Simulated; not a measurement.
# NbKSb3, r2SCAN: a self-consistent calculation at fixed positions

Program: an electronic-structure code (development build), plane waves with its own PAW datasets. The cell is a known structure type with other elements put in, at an estimated volume. It was generated, and needn't be a real material.

## Input

Lengths are in Å, energies in eV and positions fractional. Keys for the starting density, mixing and convergence are left out.

```yaml
crystal:
  lattice:
    - [-3.489341, 0.0, 3.503428]
    - [0.0, -4.864375, 0.0]
    - [3.489341, 0.0, 3.503428]
  atoms:
    - { symbol: Nb, position: [0.0, 0.0, 0.0] }
    - { symbol: K, position: [0.517, 0.5, 0.517] }
    - { symbol: Sb, position: [0.021, 0.5, 0.021] }
    - { symbol: Sb, position: [0.031, 0.0, 0.539] }
    - { symbol: Sb, position: [0.539, 0.0, 0.031] }
kpoints:
  mp_grid: { grid: [4, 4, 4], shift: [0.5, 0.0, 0.5] }
magnetization:
  spin_polarized: false
scf:
  occupations: { method: methfessel_paxton, width: 0.1169 }
  lower_state_search: "off"
hamiltonian:
  pseudopotentials: { kind: paw }
  xc: r2scan
basis:
  ecutwfc: 500
```

## Result

- Free energy: -25599.8614 eV per cell, -5119.9723 eV per atom (its zero depends on the PAW datasets)
- Energy extrapolated to zero smearing: -25599.8603 eV per cell
- Valence electrons: 67
- k-points at the start of the run: 18
- Spin: not polarised

Electrons near each atom are the smooth valence density's integral over a sphere (radii in Å: Nb 1.40, K 1.40, Sb 1.40). The spheres may overlap, only waves up to 11 Å⁻¹ are summed, and the values aren't ionic charges.

| Atom | Electrons |
|---|---|
| Nb 1 | 12.46 |
| K 2 | 7.90 |
| Sb 3 | 13.45 |
| Sb 4 | 13.49 |
| Sb 5 | 13.49 |

Long-wave Fourier components of the smooth valence density, as its integral over the cell times exp(-iG·r), in electrons:

| h k l | d, Å | Re | Im |
|---|---|---|---|
| 0 0 1 | 4.945 | 15.3 | -0.23 |
| 1 0 0 | 4.945 | 15.3 | -0.23 |
| 0 1 0 | 4.864 | 15.2 | 0.00 |
| 1 0 1 | 3.503 | 5.16 | 4.74 |
| 1 0 -1 | 3.489 | 3.74 | 0.00 |
| 0 1 1 | 3.468 | 3.86 | 1.22 |
| 0 1 -1 | 3.468 | 3.86 | -1.22 |
| 1 1 0 | 3.468 | 3.86 | 1.22 |
| 1 -1 0 | 3.468 | 3.86 | 1.22 |
| 1 1 1 | 2.843 | -21.7 | 10.5 |
| 1 -1 1 | 2.843 | -21.7 | 10.5 |
| 1 1 -1 | 2.835 | -23.7 | 0.00 |
| 1 -1 -1 | 2.835 | -23.7 | 0.00 |
| 0 0 2 | 2.472 | 29.8 | -9.07 |

This state isn't known to be the ground state.
